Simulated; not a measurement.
# W8Te16, PBE +U: a self-consistent calculation at fixed positions

Program: an electronic-structure code (development build), plane waves with its own PAW datasets. The cell is a crystal's, with a point defect. It was generated, and needn't be a real material.

## Input

Lengths are in Å, energies in eV and positions fractional. Keys for the starting density, mixing and convergence are left out.

```yaml
crystal:
  lattice:
    - [6.119068, 3.499849, 0.056136]
    - [-0.00559, 7.009744, 0.103207]
    - [0.010151, 0.207684, 14.345777]
  atoms:
    - { symbol: W, position: [0.533653, 0.246935, 0.982691] }
    - { symbol: W, position: [0.51936, 0.733993, 0.983979] }
    - { symbol: W, position: [0.443934, 0.011026, 0.469487] }
    - { symbol: W, position: [0.461341, 0.536381, 0.489757] }
    - { symbol: W, position: [0.903947, 0.29052, 0.004941] }
    - { symbol: Te, position: [0.888755, 0.776956, 0.990422] }
    - { symbol: W, position: [0.111058, 0.466421, 0.503766] }
    - { symbol: W, position: [0.108022, 0.938377, 0.504992] }
    - { symbol: Te, position: [0.296012, 0.088244, 0.103264] }
    - { symbol: Te, position: [0.293783, 0.616901, 0.086024] }
    - { symbol: Te, position: [0.71521, 0.152009, 0.588995] }
    - { symbol: Te, position: [0.696072, 0.668392, 0.605419] }
    - { symbol: Te, position: [0.370728, 0.317118, 0.338955] }
    - { symbol: Te, position: [0.346, 0.833477, 0.341422] }
    - { symbol: Te, position: [0.657271, 0.413694, 0.857958] }
    - { symbol: Te, position: [0.649172, 0.967245, 0.840606] }
    - { symbol: Te, position: [0.828966, 0.3708, 0.395906] }
    - { symbol: Te, position: [0.838993, 0.822839, 0.38937] }
    - { symbol: Te, position: [0.164766, 0.411148, 0.889032] }
    - { symbol: Te, position: [0.133213, 0.95218, 0.884074] }
    - { symbol: W, position: [0.769475, 0.113078, 0.131321] }
    - { symbol: Te, position: [0.826568, 0.604991, 0.131361] }
    - { symbol: Te, position: [0.186355, 0.155494, 0.63581] }
    - { symbol: Te, position: [0.201045, 0.6319, 0.626514] }
kpoints:
  mp_grid: { grid: [3, 3, 2], shift: [0.5, 0.0, 0.0] }
magnetization:
  spin_polarized: false
scf:
  occupations: { method: fermi_dirac, width: 0.0381 }
  lower_state_search: "off"
hamiltonian:
  pseudopotentials: { kind: paw }
  xc: pbe
  hubbard:
    projectors: all-electron-ortho-atomic
    sites: [{ species: W, l: d, u: 3.09, j: 0.65 }]
basis:
  ecutwfc: 420
```

## Result

- Free energy: -194723.4515 eV per cell, -8113.4771 eV per atom (its zero depends on the PAW datasets)
- Energy extrapolated to zero smearing: -194723.4371 eV per cell
- Valence electrons: 368
- k-points at the start of the run: 10
- Spin: not polarised

Electrons near each atom are the smooth valence density's integral over a sphere (radii in Å: W 1.40, Te 1.40). The spheres may overlap, only waves up to 11 Å⁻¹ are summed, and the values aren't ionic charges.

| Atom | Electrons |
|---|---|
| W 1 | 12.75 |
| W 2 | 12.56 |
| W 3 | 12.57 |
| W 4 | 12.68 |
| W 5 | 12.63 |
| Te 6 | 14.50 |
| W 7 | 12.65 |
| W 8 | 12.64 |
| Te 9 | 14.15 |
| Te 10 | 14.27 |
| Te 11 | 14.19 |
| Te 12 | 14.12 |
| Te 13 | 14.16 |
| Te 14 | 14.27 |
| Te 15 | 14.41 |
| Te 16 | 14.21 |
| Te 17 | 14.19 |
| Te 18 | 14.20 |
| Te 19 | 14.27 |
| Te 20 | 14.19 |
| W 21 | 12.25 |
| Te 22 | 14.32 |
| Te 23 | 14.22 |
| Te 24 | 14.57 |

Eigenvalues of the Hubbard occupation matrices (for one spin):

- W 1 5d: 0.48 0.51 0.52 0.55 0.58
- W 2 5d: 0.42 0.50 0.52 0.58 0.66
- W 3 5d: 0.43 0.45 0.50 0.59 0.64
- W 4 5d: 0.43 0.46 0.49 0.62 0.63
- W 5 5d: 0.46 0.49 0.50 0.57 0.58
- W 7 5d: 0.40 0.44 0.52 0.62 0.65
- W 8 5d: 0.42 0.44 0.48 0.62 0.66
- W 21 5d: 0.26 0.28 0.49 0.68 0.73

Long-wave Fourier components of the smooth valence density, as its integral over the cell times exp(-iG·r), in electrons:

| h k l | d, Å | Re | Im |
|---|---|---|---|
| 0 0 1 | 14.341 | 1.67 | 2.40 |
| 0 0 2 | 7.171 | 104 | 11.9 |
| 1 0 0 | 6.122 | -8.13 | -1.50 |
| 0 1 0 | 6.086 | -1.88 | 2.34 |
| 1 1 0 | 6.077 | -2.89 | 1.50 |
| 0 1 1 | 5.653 | 6.92 | -3.49 |
| 1 1 1 | 5.649 | -3.62 | 8.04 |
| 1 0 1 | 5.633 | -0.39 | 26.2 |
| 1 0 -1 | 5.627 | 3.15 | 14.0 |
| 0 1 -1 | 5.554 | -4.99 | -7.30 |
| 1 1 -1 | 5.544 | 3.13 | -2.49 |
| 0 0 3 | 4.780 | 4.05 | 5.35 |
| 0 1 2 | 4.697 | -2.34 | 10.6 |
| 1 1 2 | 4.697 | 4.68 | 1.10 |

This state isn't known to be the ground state.
